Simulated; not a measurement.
# Ir2O6K2, PBE: a self-consistent calculation at fixed positions

Program: an electronic-structure code (development build), plane waves with its own PAW datasets. The cell is a known structure type with other elements put in, at an estimated volume. It was generated, and needn't be a real material.

## Input

Lengths are in Å, energies in eV and positions fractional. Keys for the starting density, mixing and convergence are left out.

```yaml
crystal:
  lattice:
    - [3.90423374, 0.0, 0.0]
    - [0.0, 3.90423374, 0.0]
    - [0.0, 0.0, 7.80846748]
  atoms:
    - { symbol: Ir, position: [0.0, 0.0, 0.0], spin: 4.0 }
    - { symbol: Ir, position: [0.0, 0.0, 0.5], spin: 4.0 }
    - { symbol: O, position: [0.5, 0.0, 0.0] }
    - { symbol: O, position: [0.5, 0.0, 0.5] }
    - { symbol: O, position: [0.0, 0.5, 0.0] }
    - { symbol: O, position: [0.0, 0.5, 0.5] }
    - { symbol: O, position: [0.0, 0.0, 0.25] }
    - { symbol: O, position: [0.0, 0.0, 0.75] }
    - { symbol: K, position: [0.5, 0.5, 0.25] }
    - { symbol: K, position: [0.5, 0.5, 0.75] }
kpoints:
  mp_grid: { grid: [5, 5, 3], shift: [0.0, 0.0, 0.5] }
magnetization:
  spin_polarized: true
scf:
  occupations: { method: fermi_dirac }
hamiltonian:
  pseudopotentials: { kind: paw }
  xc: pbe
basis:
  ecutwfc: 420
```

## Result

- Free energy: -30344.8919 eV per cell, -3034.4892 eV per atom (its zero depends on the PAW datasets)
- Energy extrapolated to zero smearing: -30344.7909 eV per cell
- Valence electrons: 88
- k-points at the start of the run: 12
- Spin: collinear
- Total spin moment of the cell: about 2.8 μB

Electrons near each atom are the smooth valence density's integral over a sphere (radii in Å: Ir 1.40, O 0.95, K 1.40). The spheres may overlap, only waves up to 11 Å⁻¹ are summed, and the values aren't ionic charges. The spin moments are the program's own, from other spheres that don't overlap.

| Atom | Electrons | Spin moment, μB |
|---|---|---|
| Ir 1 | 16.62 | 0.54 |
| Ir 2 | 16.62 | 0.54 |
| O 3 | 5.73 | 0.19 |
| O 4 | 5.73 | 0.19 |
| O 5 | 5.73 | 0.19 |
| O 6 | 5.73 | 0.19 |
| O 7 | 5.74 | 0.16 |
| O 8 | 5.74 | 0.16 |
| K 9 | 7.96 | 0.00 |
| K 10 | 7.96 | 0.00 |

Long-wave Fourier components of the smooth valence density, as the integral over the cell of the density times exp(-iG·r), in electrons:

| h k l | d, Å | Re | Im |
|---|---|---|---|
| 0 0 2 | 3.904 | 21.4 | 0.00 |
| 0 1 0 | 3.904 | 21.4 | 0.00 |
| 1 0 0 | 3.904 | 21.4 | 0.00 |
| 0 1 2 | 2.761 | 18.7 | 0.00 |
| 0 1 -2 | 2.761 | 18.7 | 0.00 |
| 1 0 2 | 2.761 | 18.7 | 0.00 |
| 1 0 -2 | 2.761 | 18.7 | 0.00 |
| 1 1 0 | 2.761 | 18.6 | 0.00 |
| 1 -1 0 | 2.761 | 18.6 | 0.00 |
| 1 1 2 | 2.254 | -14.3 | 0.00 |
| 1 1 -2 | 2.254 | -14.3 | 0.00 |
| 1 -1 2 | 2.254 | -14.3 | 0.00 |
| 1 -1 -2 | 2.254 | -14.3 | 0.00 |
| 0 0 4 | 1.952 | 33.8 | 0.00 |

This state isn't known to be the ground state.
